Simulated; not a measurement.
# Sr2F2V2Sb2, a composed functional: a self-consistent calculation at fixed positions

Program: an electronic-structure code (development build), plane waves with its own PAW datasets. The cell is a known structure type with other elements put in, then strained and with its atoms displaced. It was generated, and needn't be a real material.

## Input

Lengths are in Å, energies in eV and positions fractional. Keys for the starting density, mixing and convergence are left out.

```yaml
crystal:
  lattice:
    - [4.324466, 0.024205, -0.003327]
    - [0.024205, 4.349434, -0.003958]
    - [-0.00733, -0.008721, 9.497752]
  atoms:
    - { symbol: Sr, position: [0.75686, 0.741869, 0.348166] }
    - { symbol: Sr, position: [0.250966, 0.254519, 0.647674] }
    - { symbol: F, position: [0.240289, 0.754532, 0.502302] }
    - { symbol: F, position: [0.754102, 0.252398, 0.499662] }
    - { symbol: V, position: [0.267873, 0.75227, 0.003019] }
    - { symbol: V, position: [0.75799, 0.239394, 0.005371] }
    - { symbol: Sb, position: [0.253134, 0.260053, 0.164269] }
    - { symbol: Sb, position: [0.760228, 0.747758, 0.84199] }
kpoints:
  mp_grid: { grid: [4, 4, 2], shift: [0.5, 0.5, 0.0] }
magnetization:
  spin_polarized: false
scf:
  occupations: { method: fermi_dirac }
  lower_state_search: "off"
hamiltonian:
  pseudopotentials: { kind: paw }
  xc:
    exchange: { pbe: { weight: 1.0, kappa: 0.721, mu: 0.1938 } }
    correlation: pbe
basis:
  ecutwfc: 420
```

## Result

- Free energy: -27402.0110 eV per cell, -3425.2514 eV per atom (its zero depends on the PAW datasets)
- Energy extrapolated to zero smearing: -27401.8815 eV per cell
- Valence electrons: 90
- k-points at the start of the run: 16
- Spin: not polarised

Electrons near each atom are the smooth valence density's integral over a sphere (radii in Å: Sr 1.40, F 0.96, V 1.40, Sb 1.40). The spheres may overlap, only waves up to 11 Å⁻¹ are summed, and the values aren't ionic charges.

| Atom | Electrons |
|---|---|
| Sr 1 | 7.98 |
| Sr 2 | 7.98 |
| F 3 | 6.69 |
| F 4 | 6.69 |
| V 5 | 12.10 |
| V 6 | 12.10 |
| Sb 7 | 13.39 |
| Sb 8 | 13.37 |

Long-wave Fourier components of the smooth valence density, as its integral over the cell times exp(-iG·r), in electrons:

| h k l | d, Å | Re | Im |
|---|---|---|---|
| 0 0 1 | 9.498 | 15.3 | -1.00 |
| 0 0 2 | 4.749 | 19.5 | -0.98 |
| 0 1 0 | 4.349 | -0.48 | 0.04 |
| 1 0 0 | 4.324 | 0.66 | 0.04 |
| 0 1 -1 | 3.957 | 9.40 | -0.02 |
| 0 1 1 | 3.952 | -8.25 | 1.08 |
| 1 0 -1 | 3.938 | 7.29 | -0.02 |
| 1 0 1 | 3.933 | -9.32 | 1.05 |
| 0 1 -2 | 3.210 | 27.6 | 0.18 |
| 0 1 2 | 3.204 | -25.1 | 0.69 |
| 1 0 -2 | 3.200 | 25.9 | -0.47 |
| 1 0 2 | 3.195 | -26.4 | 1.40 |
| 0 0 3 | 3.166 | -3.34 | 0.31 |
| 1 1 0 | 3.084 | 0.30 | 0.37 |

This state isn't known to be the ground state.
